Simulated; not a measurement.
# Sr4O12Ti4, PBE: a self-consistent calculation at fixed positions

Program: an electronic-structure code (development build), plane waves with its own PAW datasets. The cell matches entry 2310687 of the Crystallography Open Database, at 1.011 times its volume per atom.

## Input

Lengths are in Å, energies in eV and positions fractional. Keys for the starting density, mixing and convergence are left out.

```yaml
crystal:
  lattice:
    - [-2.7652333, 2.7652333, 3.91176897]
    - [5.5304666, -5.5304666, 7.82353794]
    - [2.7652333, 2.7652333, -3.91176897]
  atoms:
    - { symbol: Sr, position: [0.75, 0.125, 0.5] }
    - { symbol: Sr, position: [0.75, 0.625, 0.5] }
    - { symbol: Sr, position: [0.25, 0.375, 0.5] }
    - { symbol: Sr, position: [0.25, 0.875, 0.5] }
    - { symbol: O, position: [0.25, 0.125, 0.0] }
    - { symbol: O, position: [0.25, 0.625, 0.0] }
    - { symbol: O, position: [0.75, 0.375, 0.0] }
    - { symbol: O, position: [0.75, 0.875, 0.0] }
    - { symbol: Ti, position: [0.0, 0.0, 0.0] }
    - { symbol: Ti, position: [0.0, 0.5, 0.0] }
    - { symbol: Ti, position: [0.5, 0.25, 0.0] }
    - { symbol: Ti, position: [0.5, 0.75, 0.0] }
    - { symbol: O, position: [0.7451, 0.12255, 0.9902] }
    - { symbol: O, position: [0.7451, 0.62255, 0.9902] }
    - { symbol: O, position: [0.2451, 0.12745, 0.5] }
    - { symbol: O, position: [0.2451, 0.62745, 0.5] }
    - { symbol: O, position: [0.2549, 0.37745, 0.0098] }
    - { symbol: O, position: [0.2549, 0.87745, 0.0098] }
    - { symbol: O, position: [0.7549, 0.37255, 0.5] }
    - { symbol: O, position: [0.7549, 0.87255, 0.5] }
kpoints:
  mp_grid: { grid: [4, 2, 5], shift: [0.0, 0.0, 0.0] }
magnetization:
  spin_polarized: false
scf:
  occupations: { method: gaussian, width: 0.2719 }
hamiltonian:
  pseudopotentials: { kind: paw }
  xc: pbe
basis:
  ecutwfc: 420
```

## Result

- Free energy: -31017.8996 eV per cell, -1550.8950 eV per atom (its zero depends on the PAW datasets)
- Energy extrapolated to zero smearing: -31017.8996 eV per cell
- Valence electrons: 160
- k-points at the start of the run: 22
- Spin: not polarised

Electrons near each atom are the smooth valence density's integral over a sphere (radii in Å: Sr 1.40, O 0.95, Ti 1.40). The spheres may overlap, only waves up to 11 Å⁻¹ are summed, and the values aren't ionic charges.

| Atom | Electrons |
|---|---|
| Sr 1 | 8.06 |
| Sr 2 | 8.06 |
| Sr 3 | 8.06 |
| Sr 4 | 8.06 |
| O 5 | 5.74 |
| O 6 | 5.74 |
| O 7 | 5.74 |
| O 8 | 5.74 |
| Ti 9 | 12.05 |
| Ti 10 | 12.05 |
| Ti 11 | 12.05 |
| Ti 12 | 12.05 |
| O 13 | 5.74 |
| O 14 | 5.74 |
| O 15 | 5.74 |
| O 16 | 5.74 |
| O 17 | 5.74 |
| O 18 | 5.74 |
| O 19 | 5.74 |
| O 20 | 5.74 |

Long-wave Fourier components of the smooth valence density, as its integral over the cell times exp(-iG·r), in electrons:

| h k l | d, Å | Re | Im |
|---|---|---|---|
| 1 2 -1 | 3.912 | 30.5 | 0.00 |
| 0 0 1 | 3.911 | 30.5 | 0.00 |
| 1 -2 0 | 3.911 | 30.5 | 0.00 |
| 1 2 0 | 2.766 | 26.4 | 0.00 |
| 2 0 -1 | 2.766 | 26.4 | 0.00 |
| 1 2 -2 | 2.766 | 26.4 | 0.00 |
| 0 4 -1 | 2.766 | 26.4 | 0.00 |
| 1 -2 1 | 2.765 | 26.5 | 0.00 |
| 1 -2 -1 | 2.765 | 26.5 | 0.00 |
| 1 0 1 | 2.358 | -1.84 | 0.00 |
| 0 2 1 | 2.358 | 1.84 | 0.00 |
| 0 2 -2 | 2.358 | -1.84 | 0.00 |
| 1 0 -2 | 2.358 | 1.84 | 0.00 |
| 1 -4 0 | 2.358 | -1.84 | 0.00 |

This state isn't known to be the ground state.
